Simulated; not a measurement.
# F14Mn, r2SCAN: a self-consistent calculation at fixed positions

Program: an electronic-structure code (development build), plane waves with its own PAW datasets. The cell is a crystal's, with a point defect. It was generated, and needn't be a real material.

## Input

Lengths are in Å, energies in eV and positions fractional. Keys for the starting density, mixing and convergence are left out.

```yaml
crystal:
  lattice:
    - [-7.950282, -0.163416, -0.115623]
    - [-0.04231, -3.935269, 2.849086]
    - [0.123537, 3.940084, 2.856041]
  atoms:
    - { symbol: F, position: [0.927044, 0.164485, 0.334376] }
    - { symbol: F, position: [0.075823, 0.342005, 0.164729] }
    - { symbol: F, position: [0.566923, 0.667912, 0.843003] }
    - { symbol: F, position: [0.431964, 0.843338, 0.663802] }
    - { symbol: Mn, position: [0.004534, 0.995653, 0.001976] }
    - { symbol: F, position: [0.162014, 0.909094, 0.154471] }
    - { symbol: F, position: [0.839078, 0.167782, 0.929106] }
    - { symbol: F, position: [0.339277, 0.419323, 0.656377] }
    - { symbol: F, position: [0.665883, 0.663474, 0.41926] }
    - { symbol: F, position: [0.004153, 0.296145, 0.284466] }
    - { symbol: F, position: [0.494161, 0.808872, 0.801717] }
    - { symbol: F, position: [0.887363, 0.937248, 0.266454] }
    - { symbol: F, position: [0.114548, 0.262258, 0.935695] }
    - { symbol: F, position: [0.614615, 0.427496, 0.751085] }
    - { symbol: F, position: [0.379405, 0.760709, 0.421882] }
kpoints:
  mp_grid: { grid: [3, 4, 4], shift: [0.5, 0.5, 0.0] }
magnetization:
  spin_polarized: false
scf:
  occupations: { method: fermi_dirac }
  lower_state_search: "off"
hamiltonian:
  pseudopotentials: { kind: paw }
  xc: r2scan
total_charge: 2
basis:
  ecutwfc: 500
```

## Result

- Free energy: -15077.5296 eV per cell, -1005.1686 eV per atom (its zero depends on the PAW datasets)
- Energy extrapolated to zero smearing: -15077.3044 eV per cell
- Valence electrons: 111
- k-points at the start of the run: 24
- Spin: not polarised

Electrons near each atom are the smooth valence density's integral over a sphere (radii in Å: F 0.96, Mn 1.40). The spheres may overlap, only waves up to 11 Å⁻¹ are summed, and the values aren't ionic charges.

| Atom | Electrons |
|---|---|
| F 1 | 9.86 |
| F 2 | 10.21 |
| F 3 | 9.37 |
| F 4 | 9.97 |
| Mn 5 | 20.76 |
| F 6 | 6.94 |
| F 7 | 6.86 |
| F 8 | 6.67 |
| F 9 | 6.65 |
| F 10 | 11.09 |
| F 11 | 11.22 |
| F 12 | 7.85 |
| F 13 | 7.75 |
| F 14 | 7.25 |
| F 15 | 7.26 |

Long-wave Fourier components of the smooth valence density, as its integral over the cell times exp(-iG·r), in electrons:

| h k l | d, Å | Re | Im |
|---|---|---|---|
| 1 0 0 | 7.943 | 13.8 | -1.05 |
| 0 0 1 | 4.620 | 12.8 | -1.46 |
| 0 1 0 | 4.616 | 12.4 | -0.05 |
| 1 0 -1 | 4.079 | 25.4 | 35.2 |
| 1 1 0 | 3.993 | 24.6 | -34.7 |
| 1 -1 0 | 3.989 | 23.7 | 34.7 |
| 2 0 0 | 3.971 | 28.6 | -0.34 |
| 0 1 -1 | 3.935 | 23.1 | -0.17 |
| 1 0 1 | 3.913 | 25.3 | -36.5 |
| 1 1 -1 | 3.586 | 10.5 | -0.45 |
| 1 -1 1 | 3.469 | 12.8 | 0.09 |
| 2 0 -1 | 3.085 | 10.4 | -15.9 |
| 2 1 0 | 3.012 | 9.90 | 14.3 |
| 2 -1 0 | 3.009 | 13.1 | 15.0 |

This state isn't known to be the ground state.
